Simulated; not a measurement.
# F6TiRb2K, a composed functional: a self-consistent calculation at fixed positions

Program: an electronic-structure code (development build), plane waves with its own PAW datasets. The cell is strained, with displaced atoms. It was generated, and needn't be a real material.

## Input

Lengths are in Å, energies in eV and positions fractional. Keys for the starting density, mixing and convergence are left out.

```yaml
crystal:
  lattice:
    - [0.072606, 4.332141, 4.367461]
    - [4.271213, 0.097886, 4.342181]
    - [4.332288, 4.367936, 0.036811]
  atoms:
    - { symbol: F, position: [0.780147, 0.212352, 0.22127] }
    - { symbol: F, position: [0.217324, 0.782798, 0.224197] }
    - { symbol: F, position: [0.225261, 0.780497, 0.774654] }
    - { symbol: F, position: [0.780248, 0.220248, 0.784117] }
    - { symbol: F, position: [0.217677, 0.221527, 0.783328] }
    - { symbol: F, position: [0.773889, 0.77908, 0.224489] }
    - { symbol: Ti, position: [0.99414, 0.009548, 0.00665] }
    - { symbol: Rb, position: [0.258818, 0.24995, 0.243924] }
    - { symbol: Rb, position: [0.751747, 0.747972, 0.753388] }
    - { symbol: K, position: [0.506233, 0.491651, 0.499004] }
kpoints:
  mp_grid: { grid: [4, 4, 4], shift: [0.0, 0.5, 0.5] }
magnetization:
  spin_polarized: false
scf:
  occupations: { method: fermi_dirac }
  lower_state_search: "off"
hamiltonian:
  pseudopotentials: { kind: paw }
  xc: { exchange: { slater: 0.67, rpw86: 0.33 }, correlation: pbe }
basis:
  ecutwfc: 420
```

## Result

- Free energy: -15113.9694 eV per cell, -1511.3969 eV per atom (its zero depends on the PAW datasets)
- Energy extrapolated to zero smearing: -15113.8415 eV per cell
- Valence electrons: 81
- k-points at the start of the run: 32
- Spin: not polarised

Electrons near each atom are the smooth valence density's integral over a sphere (radii in Å: F 0.96, Ti 1.40, Rb 1.40, K 1.40). The spheres may overlap, only waves up to 11 Å⁻¹ are summed, and the values aren't ionic charges.

| Atom | Electrons |
|---|---|
| F 1 | 6.76 |
| F 2 | 6.72 |
| F 3 | 6.70 |
| F 4 | 6.72 |
| F 5 | 6.72 |
| F 6 | 6.70 |
| Ti 7 | 12.57 |
| Rb 8 | 7.44 |
| Rb 9 | 7.43 |
| K 10 | 8.03 |

Long-wave Fourier components of the smooth valence density, as the integral over the cell of the density times exp(-iG·r), in electrons:

| h k l | d, Å | Re | Im |
|---|---|---|---|
| 1 1 1 | 5.046 | 9.91 | -0.71 |
| 0 0 1 | 4.989 | 9.90 | -0.50 |
| 1 0 0 | 4.932 | 9.29 | 0.64 |
| 0 1 0 | 4.894 | 10.0 | -0.83 |
| 1 1 0 | 4.336 | 17.1 | -0.05 |
| 1 0 1 | 4.299 | 17.3 | 0.22 |
| 0 1 1 | 4.264 | 17.2 | -1.89 |
| 1 1 2 | 3.076 | 11.5 | -0.77 |
| 2 1 1 | 3.075 | 11.5 | -0.80 |
| 1 2 1 | 3.044 | 11.4 | -1.45 |
| 1 0 -1 | 3.037 | 11.1 | 0.14 |
| 0 1 -1 | 3.031 | 11.3 | -0.21 |
| 1 -1 0 | 2.981 | 11.1 | 0.44 |
| 2 2 1 | 2.628 | 1.18 | -0.85 |

This state isn't known to be the ground state.
